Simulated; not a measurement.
# ErS2Tl, r2SCAN: a self-consistent calculation at fixed positions

Program: an electronic-structure code (development build), plane waves with its own PAW datasets. The cell is strained, with displaced atoms. It was generated, and needn't be a real material.

## Input

Lengths are in Å, energies in eV and positions fractional. Keys for the starting density, mixing and convergence are left out.

```yaml
crystal:
  lattice:
    - [1.970176, 3.416309, -0.011438]
    - [-1.96724, 3.414614, -0.007061]
    - [-0.009244, -2.297143, 7.436552]
  atoms:
    - { symbol: Er, position: [0.994013, 0.021098, 0.997685] }
    - { symbol: S, position: [0.320061, 0.219751, 0.806178] }
    - { symbol: S, position: [0.750377, 0.668194, 0.192635] }
    - { symbol: Tl, position: [0.465351, 0.517806, 0.480073] }
kpoints:
  mp_grid: { grid: [5, 5, 3], shift: [0.0, 0.0, 0.0] }
magnetization:
  spin_polarized: false
scf:
  occupations: { method: fermi_dirac }
  lower_state_search: standard
hamiltonian:
  pseudopotentials: { kind: paw }
  xc: r2scan
basis:
  ecutwfc: 500
```

## Result

- Free energy: -25372.6810 eV per cell, -6343.1703 eV per atom (its zero depends on the PAW datasets)
- Energy extrapolated to zero smearing: -25372.5027 eV per cell
- Valence electrons: 47
- k-points at the start of the run: 38
- Spin: not polarised

Electrons near each atom are the smooth valence density's integral over a sphere (radii in Å: Er 1.40, S 1.32, Tl 1.40). The spheres may overlap, only waves up to 11 Å⁻¹ are summed, and the values aren't ionic charges.

| Atom | Electrons |
|---|---|
| Er 1 | 20.05 |
| S 2 | 5.40 |
| S 3 | 5.43 |
| Tl 4 | 11.17 |

Long-wave Fourier components of the smooth valence density, as its integral over the cell times exp(-iG·r), in electrons:

| h k l | d, Å | Re | Im |
|---|---|---|---|
| 0 0 1 | 7.430 | 12.5 | -1.10 |
| 0 0 2 | 3.715 | 19.0 | 2.50 |
| 1 1 -1 | 3.379 | 7.81 | -1.55 |
| 1 0 0 | 3.371 | 6.52 | -0.75 |
| 0 1 0 | 3.370 | 6.65 | -1.60 |
| 1 0 -1 | 3.267 | 16.8 | 2.42 |
| 0 1 -1 | 3.261 | 16.8 | -6.07 |
| 1 1 0 | 3.261 | 17.0 | -1.40 |
| 1 1 -2 | 2.919 | 25.6 | -2.11 |
| 0 1 1 | 2.908 | 24.9 | -0.04 |
| 1 0 1 | 2.904 | 24.6 | 2.04 |
| 1 0 -2 | 2.716 | 5.26 | 0.82 |
| 0 1 -2 | 2.710 | 5.39 | -0.84 |
| 1 1 1 | 2.704 | 4.49 | -2.91 |

This state isn't known to be the ground state.
